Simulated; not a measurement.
# Sr2Ni2O4, r2SCAN +U: a self-consistent calculation at fixed positions

Program: an electronic-structure code (development build), plane waves with its own PAW datasets. The cell matches entry 2002309 of the Crystallography Open Database, at 1.048 times its volume per atom.

## Input

Lengths are in Å, energies in eV and positions fractional. Keys for the starting density, mixing and convergence are left out.

```yaml
crystal:
  lattice:
    - [1.81898494, 8.31115098, 0.0]
    - [1.81898494, -8.31115098, 0.0]
    - [0.0, 0.0, -3.97728347]
  atoms:
    - { symbol: Sr, position: [0.331, 0.669, 0.75] }
    - { symbol: Sr, position: [0.669, 0.331, 0.25] }
    - { symbol: Ni, position: [0.061, 0.939, 0.75] }
    - { symbol: Ni, position: [0.939, 0.061, 0.25] }
    - { symbol: O, position: [0.945, 0.055, 0.75] }
    - { symbol: O, position: [0.055, 0.945, 0.25] }
    - { symbol: O, position: [0.181, 0.819, 0.75] }
    - { symbol: O, position: [0.819, 0.181, 0.25] }
kpoints:
  mp_grid: { grid: [5, 5, 5], shift: [0.0, 0.0, 0.5] }
magnetization:
  spin_polarized: true
scf:
  occupations: { method: fermi_dirac }
hamiltonian:
  pseudopotentials: { kind: paw }
  xc: r2scan
  hubbard:
    projectors: all-electron-ortho-atomic
    sites: [{ species: Ni, l: d, u_eff: 3.44 }]
basis:
  ecutwfc: 500
```

## Result

- Free energy: -21078.8722 eV per cell, -2634.8590 eV per atom (its zero depends on the PAW datasets)
- Energy extrapolated to zero smearing: -21078.8721 eV per cell
- Valence electrons: 80
- k-points at the start of the run: 27
- Spin: collinear
- Total spin moment of the cell: about 4.0 μB

Electrons near each atom are the smooth valence density's integral over a sphere (radii in Å: Sr 1.40, Ni 1.38, O 0.95). The spheres may overlap, only waves up to 11 Å⁻¹ are summed, and the values aren't ionic charges. The spin moments are the program's own, from other spheres that don't overlap.

| Atom | Electrons | Spin moment, μB |
|---|---|---|
| Sr 1 | 8.10 | 0.00 |
| Sr 2 | 8.10 | 0.00 |
| Ni 3 | 17.70 | 1.66 |
| Ni 4 | 17.70 | 1.66 |
| O 5 | 5.74 | 0.16 |
| O 6 | 5.74 | 0.16 |
| O 7 | 5.66 | 0.09 |
| O 8 | 5.66 | 0.09 |

Long-wave Fourier components of the smooth valence density, as its integral over the cell times exp(-iG·r), in electrons:

| h k l | d, Å | Re | Im |
|---|---|---|---|
| 1 -1 0 | 8.311 | 16.9 | 0.00 |
| 2 -2 0 | 4.156 | -4.31 | 0.00 |
| 1 -1 1 | 3.588 | 11.7 | 0.00 |
| 1 -1 -1 | 3.588 | -11.7 | 0.00 |
| 0 1 0 | 3.554 | 34.9 | 0.00 |
| 1 0 0 | 3.554 | 34.9 | 0.00 |
| 1 -2 0 | 3.041 | 16.2 | 0.00 |
| 2 -1 0 | 3.041 | 16.2 | 0.00 |
| 2 -2 1 | 2.873 | 16.6 | 0.00 |
| 2 -2 -1 | 2.873 | -16.6 | 0.00 |
| 3 -3 0 | 2.770 | -5.50 | 0.00 |
| 0 1 1 | 2.650 | -21.2 | 0.00 |
| 0 1 -1 | 2.650 | 21.2 | 0.00 |
| 1 0 1 | 2.650 | 21.2 | 0.00 |

This state isn't known to be the ground state.
